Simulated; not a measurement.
# Ga2Ag, r2SCAN: a self-consistent calculation at fixed positions

Program: an electronic-structure code (development build), plane waves with its own PAW datasets. The cell is disordered. It was generated, and needn't be a real material.

## Input

Lengths are in Å, energies in eV and positions fractional. Keys for the starting density, mixing and convergence are left out.

```yaml
crystal:
  lattice:
    - [3.28907, -0.697112, -0.394008]
    - [0.224262, 3.327275, -0.241496]
    - [-0.167345, 0.114763, 3.879456]
  atoms:
    - { symbol: Ga, position: [0.879116, 0.61737, 0.289337] }
    - { symbol: Ga, position: [0.068896, 0.18835, 0.910952] }
    - { symbol: Ag, position: [0.484651, 0.723278, 0.724656] }
kpoints:
  mp_grid: { grid: [5, 5, 5], shift: [0.0, 0.5, 0.0] }
magnetization:
  spin_polarized: false
scf:
  occupations: { method: fermi_dirac, width: 0.0772 }
  lower_state_search: "off"
hamiltonian:
  pseudopotentials: { kind: paw }
  xc: r2scan
basis:
  ecutwfc: 500
```

## Result

- Free energy: -15181.6356 eV per cell, -5060.5452 eV per atom (its zero depends on the PAW datasets)
- Energy extrapolated to zero smearing: -15181.6258 eV per cell
- Valence electrons: 45
- k-points at the start of the run: 63
- Spin: not polarised

Electrons near each atom are the smooth valence density's integral over a sphere (radii in Å: Ga 1.40, Ag 1.40). The spheres may overlap, only waves up to 11 Å⁻¹ are summed, and the values aren't ionic charges.

| Atom | Electrons |
|---|---|
| Ga 1 | 12.61 |
| Ga 2 | 12.72 |
| Ag 3 | 18.75 |

Long-wave Fourier components of the smooth valence density, as its integral over the cell times exp(-iG·r), in electrons:

| h k l | d, Å | Re | Im |
|---|---|---|---|
| 0 0 1 | 3.823 | 3.85 | 9.87 |
| 0 1 0 | 3.307 | -5.72 | 10.8 |
| 1 0 0 | 3.306 | 2.25 | 1.27 |
| 1 0 -1 | 2.745 | -1.81 | 9.18 |
| 0 1 -1 | 2.591 | 5.82 | -15.5 |
| 1 -1 0 | 2.522 | 6.16 | 8.32 |
| 0 1 1 | 2.420 | 3.16 | -3.59 |
| 1 0 1 | 2.312 | 14.0 | -15.4 |
| 1 1 0 | 2.189 | -5.37 | -16.6 |
| 1 -1 -1 | 2.186 | 23.6 | 0.56 |
| 1 1 -1 | 2.045 | -10.6 | -13.5 |
| 1 -1 1 | 2.033 | -13.2 | 8.30 |
| 0 0 2 | 1.911 | -10.3 | 6.69 |
| 1 0 -2 | 1.794 | 5.01 | -13.8 |

This state isn't known to be the ground state.
